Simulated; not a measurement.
# Al4Si3, r2SCAN: a self-consistent calculation at fixed positions

Program: an electronic-structure code (development build), plane waves with its own PAW datasets. The cell is a known structure type with other elements put in, then strained and with its atoms displaced. It was generated, and needn't be a real material.

## Input

Lengths are in Å, energies in eV and positions fractional. Keys for the starting density, mixing and convergence are left out.

```yaml
crystal:
  lattice:
    - [3.576725, 0.005007, -0.010451]
    - [-1.784026, 3.103134, 5.1e-05]
    - [-1.813057, 1.017765, 8.917269]
  atoms:
    - { symbol: Al, position: [0.177035, 0.90491, 0.395439] }
    - { symbol: Al, position: [0.876653, 0.162997, 0.638131] }
    - { symbol: Si, position: [0.196221, 0.754116, 0.654247] }
    - { symbol: Si, position: [0.792545, 0.202271, 0.35004] }
    - { symbol: Al, position: [0.284405, 0.659173, 0.892538] }
    - { symbol: Al, position: [0.684266, 0.27286, 0.127615] }
    - { symbol: Si, position: [0.960358, 0.950397, 0.988697] }
kpoints:
  mp_grid: { grid: [6, 6, 2], shift: [0.0, 0.0, 0.5] }
magnetization:
  spin_polarized: false
scf:
  occupations: { method: fermi_dirac }
  lower_state_search: "off"
hamiltonian:
  pseudopotentials: { kind: paw }
  xc: r2scan
basis:
  ecutwfc: 500
```

## Result

- Free energy: -4067.9284 eV per cell, -581.1326 eV per atom (its zero depends on the PAW datasets)
- Energy extrapolated to zero smearing: -4067.9074 eV per cell
- Valence electrons: 24
- k-points at the start of the run: 36
- Spin: not polarised

Electrons near each atom are the smooth valence density's integral over a sphere (radii in Å: Al 1.40, Si 1.40). The spheres may overlap, only waves up to 11 Å⁻¹ are summed, and the values aren't ionic charges.

| Atom | Electrons |
|---|---|
| Al 1 | 3.15 |
| Al 2 | 3.16 |
| Si 3 | 4.56 |
| Si 4 | 4.49 |
| Al 5 | 2.95 |
| Al 6 | 2.73 |
| Si 7 | 4.17 |

Long-wave Fourier components of the smooth valence density, as its integral over the cell times exp(-iG·r), in electrons:

| h k l | d, Å | Re | Im |
|---|---|---|---|
| 0 0 1 | 8.914 | -0.50 | 0.45 |
| 0 0 2 | 4.457 | 1.06 | 0.36 |
| 0 1 0 | 3.086 | 2.06 | 0.26 |
| 1 0 0 | 3.080 | 2.39 | 0.19 |
| 1 -1 -1 | 3.076 | 2.49 | -0.03 |
| 1 0 -1 | 3.027 | -2.03 | -0.06 |
| 0 1 1 | 3.023 | -2.12 | -0.01 |
| 1 -1 0 | 3.014 | -2.10 | 0.25 |
| 0 0 3 | 2.971 | 3.70 | 0.12 |
| 0 1 -1 | 2.820 | 1.94 | 0.70 |
| 1 -1 -2 | 2.813 | 2.15 | -0.53 |
| 1 0 1 | 2.808 | 1.79 | 0.57 |
| 1 0 -2 | 2.692 | 1.18 | 0.07 |
| 0 1 2 | 2.682 | 1.32 | 0.78 |

This state isn't known to be the ground state.
